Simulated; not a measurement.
# Cu4S2O10, r2SCAN: a self-consistent calculation at fixed positions

Program: an electronic-structure code (development build), plane waves with its own PAW datasets. The cell matches entry 9009694 of the Crystallography Open Database, at 1.046 times its volume per atom.

## Input

Lengths are in Å, energies in eV and positions fractional. Keys for the starting density, mixing and convergence are left out.

```yaml
crystal:
  lattice:
    - [4.75495622, 3.20667752, 0.0]
    - [4.75495622, -3.20667752, 0.0]
    - [4.14743824, 0.0, -6.55047234]
  atoms:
    - { symbol: Cu, position: [0.5, 0.0, 0.0] }
    - { symbol: Cu, position: [0.0, 0.5, 0.0] }
    - { symbol: Cu, position: [0.0721, 0.0721, 0.7818] }
    - { symbol: Cu, position: [0.9279, 0.9279, 0.2182] }
    - { symbol: S, position: [0.6024, 0.6024, 0.6843] }
    - { symbol: S, position: [0.3976, 0.3976, 0.3157] }
    - { symbol: O, position: [0.7038, 0.7038, 0.7768] }
    - { symbol: O, position: [0.2962, 0.2962, 0.2232] }
    - { symbol: O, position: [0.2947, 0.2947, 0.5407] }
    - { symbol: O, position: [0.7053, 0.7053, 0.4593] }
    - { symbol: O, position: [0.1514, 0.1514, 0.9783] }
    - { symbol: O, position: [0.8486, 0.8486, 0.0217] }
    - { symbol: O, position: [0.6822, 0.301, 0.7502] }
    - { symbol: O, position: [0.699, 0.3178, 0.2498] }
    - { symbol: O, position: [0.3178, 0.699, 0.2498] }
    - { symbol: O, position: [0.301, 0.6822, 0.7502] }
kpoints:
  mp_grid: { grid: [4, 4, 3], shift: [0.5, 0.5, 0.0] }
magnetization:
  spin_polarized: false
scf:
  occupations: { method: fermi_dirac }
  lower_state_search: "off"
hamiltonian:
  pseudopotentials: { kind: paw }
  xc: r2scan
basis:
  ecutwfc: 500
```

## Result

- Free energy: -34012.7565 eV per cell, -2125.7973 eV per atom (its zero depends on the PAW datasets)
- Energy extrapolated to zero smearing: -34012.6223 eV per cell
- Valence electrons: 148
- k-points at the start of the run: 16
- Spin: not polarised

Electrons near each atom are the smooth valence density's integral over a sphere (radii in Å: Cu 1.40, S 1.32, O 0.95). The spheres may overlap, only waves up to 11 Å⁻¹ are summed, and the values aren't ionic charges.

| Atom | Electrons |
|---|---|
| Cu 1 | 18.71 |
| Cu 2 | 18.71 |
| Cu 3 | 18.72 |
| Cu 4 | 18.72 |
| S 5 | 9.78 |
| S 6 | 9.78 |
| O 7 | 5.92 |
| O 8 | 5.92 |
| O 9 | 5.98 |
| O 10 | 5.98 |
| O 11 | 5.68 |
| O 12 | 5.68 |
| O 13 | 5.92 |
| O 14 | 5.92 |
| O 15 | 5.92 |
| O 16 | 5.92 |

Long-wave Fourier components of the smooth valence density, as its integral over the cell times exp(-iG·r), in electrons:

| h k l | d, Å | Re | Im |
|---|---|---|---|
| 0 0 1 | 6.551 | 40.7 | 0.00 |
| 0 1 0 | 5.012 | 16.2 | 0.00 |
| 1 0 0 | 5.012 | 16.2 | 0.00 |
| 0 1 1 | 4.835 | 21.2 | 0.00 |
| 1 0 1 | 4.835 | 21.2 | 0.00 |
| 1 1 1 | 4.735 | 9.67 | 0.00 |
| 1 1 0 | 4.017 | -10.7 | 0.00 |
| 1 1 2 | 3.679 | -59.7 | 0.00 |
| 0 1 -1 | 3.462 | 10.2 | 0.00 |
| 1 0 -1 | 3.462 | 10.2 | 0.00 |
| 0 1 2 | 3.290 | -7.64 | 0.00 |
| 1 0 2 | 3.290 | -7.64 | 0.00 |
| 0 0 2 | 3.275 | -11.5 | 0.00 |
| 1 -1 0 | 3.207 | 19.1 | 0.00 |

This state isn't known to be the ground state.
